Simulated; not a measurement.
# SnSe, PBE: a self-consistent calculation at fixed positions

Program: an electronic-structure code (development build), plane waves with its own PAW datasets. The cell is a known structure type with other elements put in, then strained and with its atoms displaced. It was generated, and needn't be a real material.

## Input

Lengths are in Å, energies in eV and positions fractional. Keys for the starting density, mixing and convergence are left out.

```yaml
crystal:
  lattice:
    - [0.007014, 3.05618, 3.065951]
    - [3.05704, -0.002082, 3.075046]
    - [3.056413, 3.064649, -0.001455]
  atoms:
    - { symbol: Sn, position: [0.996553, 0.936616, 0.029337] }
    - { symbol: Se, position: [0.427304, 0.561651, 0.526439] }
kpoints:
  mp_grid: { grid: [5, 5, 5], shift: [0.5, 0.5, 0.0] }
magnetization:
  spin_polarized: false
scf:
  occupations: { method: fermi_dirac, width: 0.0402 }
  lower_state_search: "off"
hamiltonian:
  pseudopotentials: { kind: paw }
  xc: pbe
basis:
  ecutwfc: 420
```

## Result

- Free energy: -11494.0817 eV per cell, -5747.0408 eV per atom (its zero depends on the PAW datasets)
- Energy extrapolated to zero smearing: -11494.0817 eV per cell
- Valence electrons: 30
- k-points at the start of the run: 63
- Spin: not polarised

Electrons near each atom are the smooth valence density's integral over a sphere (radii in Å: Sn 1.40, Se 1.40). The spheres may overlap, only waves up to 11 Å⁻¹ are summed, and the values aren't ionic charges.

| Atom | Electrons |
|---|---|
| Sn 1 | 12.05 |
| Se 2 | 14.94 |

Long-wave Fourier components of the smooth valence density, as its integral over the cell times exp(-iG·r), in electrons:

| h k l | d, Å | Re | Im |
|---|---|---|---|
| 0 1 0 | 3.540 | -2.61 | 8.05 |
| 0 0 1 | 3.539 | -2.80 | 0.30 |
| 1 1 1 | 3.537 | -3.00 | 3.29 |
| 1 0 0 | 3.526 | -1.58 | -5.06 |
| 1 1 0 | 3.071 | 18.6 | 4.11 |
| 1 0 1 | 3.061 | 18.7 | 1.87 |
| 0 1 1 | 3.053 | 17.4 | -4.13 |
| 0 1 -1 | 2.172 | 13.1 | 1.36 |
| 1 2 1 | 2.168 | 12.1 | -0.47 |
| 2 1 1 | 2.164 | 13.5 | 4.43 |
| 1 1 2 | 2.164 | 13.9 | -1.89 |
| 1 0 -1 | 2.163 | 12.5 | 6.07 |
| 1 -1 0 | 2.160 | 10.9 | 4.13 |
| 1 2 0 | 1.853 | -3.56 | 5.72 |

This state isn't known to be the ground state.
